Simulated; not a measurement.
# Ru3B2Ce, r2SCAN: a self-consistent calculation at fixed positions

Program: an electronic-structure code (development build), plane waves with its own PAW datasets. The cell is strained, with displaced atoms. It was generated, and needn't be a real material.

## Input

Lengths are in Å, energies in eV and positions fractional. Keys for the starting density, mixing and convergence are left out.

```yaml
crystal:
  lattice:
    - [5.50964899, -0.00094467, 0.00728111]
    - [-2.7556426, 4.78864561, 0.01252422]
    - [0.00394026, 0.01010104, 3.00759958]
  atoms:
    - { symbol: Ru, position: [0.48254051, 0.98991284, 0.50932472] }
    - { symbol: Ru, position: [0.50295677, 0.50289171, 0.46755056] }
    - { symbol: Ru, position: [0.00215066, 0.50027085, 0.45490459] }
    - { symbol: B, position: [0.34039915, 0.67366093, 0.01856364] }
    - { symbol: B, position: [0.6857436, 0.33500062, 0.99407621] }
    - { symbol: Ce, position: [0.01910141, 0.00660288, 0.98667071] }
kpoints:
  mp_grid: { grid: [4, 4, 6], shift: [0.0, 0.5, 0.5] }
magnetization:
  spin_polarized: false
scf:
  occupations: { method: fermi_dirac }
  lower_state_search: standard
hamiltonian:
  pseudopotentials: { kind: paw }
  xc: r2scan
basis:
  ecutwfc: 500
```

## Result

- Free energy: -24577.9544 eV per cell, -4096.3257 eV per atom (its zero depends on the PAW datasets)
- Energy extrapolated to zero smearing: -24577.8789 eV per cell
- Valence electrons: 66
- k-points at the start of the run: 48
- Spin: not polarised

Electrons near each atom are the smooth valence density's integral over a sphere (radii in Å: Ru 1.40, B 1.15, Ce 1.40). The spheres may overlap, only waves up to 11 Å⁻¹ are summed, and the values aren't ionic charges.

| Atom | Electrons |
|---|---|
| Ru 1 | 15.59 |
| Ru 2 | 15.52 |
| Ru 3 | 15.63 |
| B 4 | 3.28 |
| B 5 | 3.15 |
| Ce 6 | 9.47 |

Long-wave Fourier components of the smooth valence density, as its integral over the cell times exp(-iG·r), in electrons:

| h k l | d, Å | Re | Im |
|---|---|---|---|
| 0 1 0 | 4.788 | -7.20 | 0.81 |
| 1 -1 0 | 4.776 | -7.44 | -0.95 |
| 1 0 0 | 4.775 | -7.06 | -2.16 |
| 0 0 1 | 3.007 | -21.1 | -3.90 |
| 1 -2 0 | 2.762 | -2.87 | -0.31 |
| 1 1 0 | 2.762 | -2.79 | -2.66 |
| 2 -1 0 | 2.755 | -3.07 | 0.65 |
| 0 1 1 | 2.555 | 10.1 | 4.00 |
| 1 0 1 | 2.551 | 10.4 | -0.24 |
| 1 -1 -1 | 2.546 | 9.82 | -0.37 |
| 1 -1 1 | 2.544 | 10.2 | 0.57 |
| 0 1 -1 | 2.539 | 9.68 | -5.53 |
| 1 0 -1 | 2.538 | 10.5 | 1.34 |
| 0 2 0 | 2.394 | 24.2 | 0.50 |

This state isn't known to be the ground state.
